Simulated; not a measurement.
# NaBr6YCs2, a composed functional: a self-consistent calculation at fixed positions

Program: an electronic-structure code (development build), plane waves with its own PAW datasets. The cell is disordered. It was generated, and needn't be a real material.

## Input

Lengths are in Å, energies in eV and positions fractional. Keys for the starting density, mixing and convergence are left out.

```yaml
crystal:
  lattice:
    - [8.119447, 0.970528, 0.865521]
    - [0.718611, 6.928667, -0.236361]
    - [0.356024, 1.145172, 7.390966]
  atoms:
    - { symbol: Na, position: [0.667815, 0.750501, 0.049809] }
    - { symbol: Br, position: [0.373694, 0.206066, 0.806065] }
    - { symbol: Br, position: [0.89995, 0.491308, 0.484294] }
    - { symbol: Br, position: [0.286328, 0.956046, 0.139597] }
    - { symbol: Br, position: [0.567741, 0.402839, 0.934775] }
    - { symbol: Br, position: [0.115502, 0.545653, 0.731345] }
    - { symbol: Br, position: [0.666747, 0.21935, 0.511506] }
    - { symbol: "Y", position: [0.311089, 0.356828, 0.325568] }
    - { symbol: Cs, position: [0.473115, 0.779219, 0.557966] }
    - { symbol: Cs, position: [0.972525, 0.077393, 0.833227] }
kpoints:
  mp_grid: { grid: [3, 3, 3], shift: [0.5, 0.5, 0.5] }
magnetization:
  spin_polarized: false
scf:
  occupations: { method: fermi_dirac }
  lower_state_search: "off"
hamiltonian:
  pseudopotentials: { kind: paw }
  xc: { exchange: { pbe: 0.81, rpw86: 0.19 }, correlation: pbe }
basis:
  ecutwfc: 420
```

## Result

- Free energy: -33453.0971 eV per cell, -3345.3097 eV per atom (its zero depends on the PAW datasets)
- Energy extrapolated to zero smearing: -33453.0296 eV per cell
- Valence electrons: 80
- k-points at the start of the run: 14
- Spin: not polarised

Electrons near each atom are the smooth valence density's integral over a sphere (radii in Å: Na 1.40, Br 1.40, Y 1.40, Cs 1.40). The spheres may overlap, only waves up to 11 Å⁻¹ are summed, and the values aren't ionic charges.

| Atom | Electrons |
|---|---|
| Na 1 | 8.11 |
| Br 2 | 6.13 |
| Br 3 | 6.04 |
| Br 4 | 6.02 |
| Br 5 | 6.07 |
| Br 6 | 6.07 |
| Br 7 | 6.03 |
| Y 8 | 8.52 |
| Cs 9 | 6.69 |
| Cs 10 | 6.68 |

Long-wave Fourier components of the smooth valence density, as its integral over the cell times exp(-iG·r), in electrons:

| h k l | d, Å | Re | Im |
|---|---|---|---|
| 1 0 0 | 7.943 | -12.5 | -4.45 |
| 0 0 1 | 7.350 | -0.88 | 7.68 |
| 0 1 0 | 6.778 | -6.24 | -7.35 |
| 1 0 1 | 5.839 | -5.26 | 7.00 |
| 1 1 0 | 5.752 | -7.14 | -2.04 |
| 0 1 1 | 5.224 | 11.6 | 5.47 |
| 1 0 -1 | 5.038 | -0.09 | -4.26 |
| 1 1 1 | 4.995 | -1.35 | 0.91 |
| 0 1 -1 | 4.772 | 4.89 | 4.62 |
| 1 -1 0 | 4.713 | 5.05 | -1.03 |
| 1 1 -1 | 4.174 | 4.18 | -9.44 |
| 1 -1 1 | 4.012 | 14.8 | -7.97 |
| 2 0 0 | 3.971 | -1.02 | 0.56 |
| 1 -1 -1 | 3.925 | 16.9 | 0.70 |

This state isn't known to be the ground state.
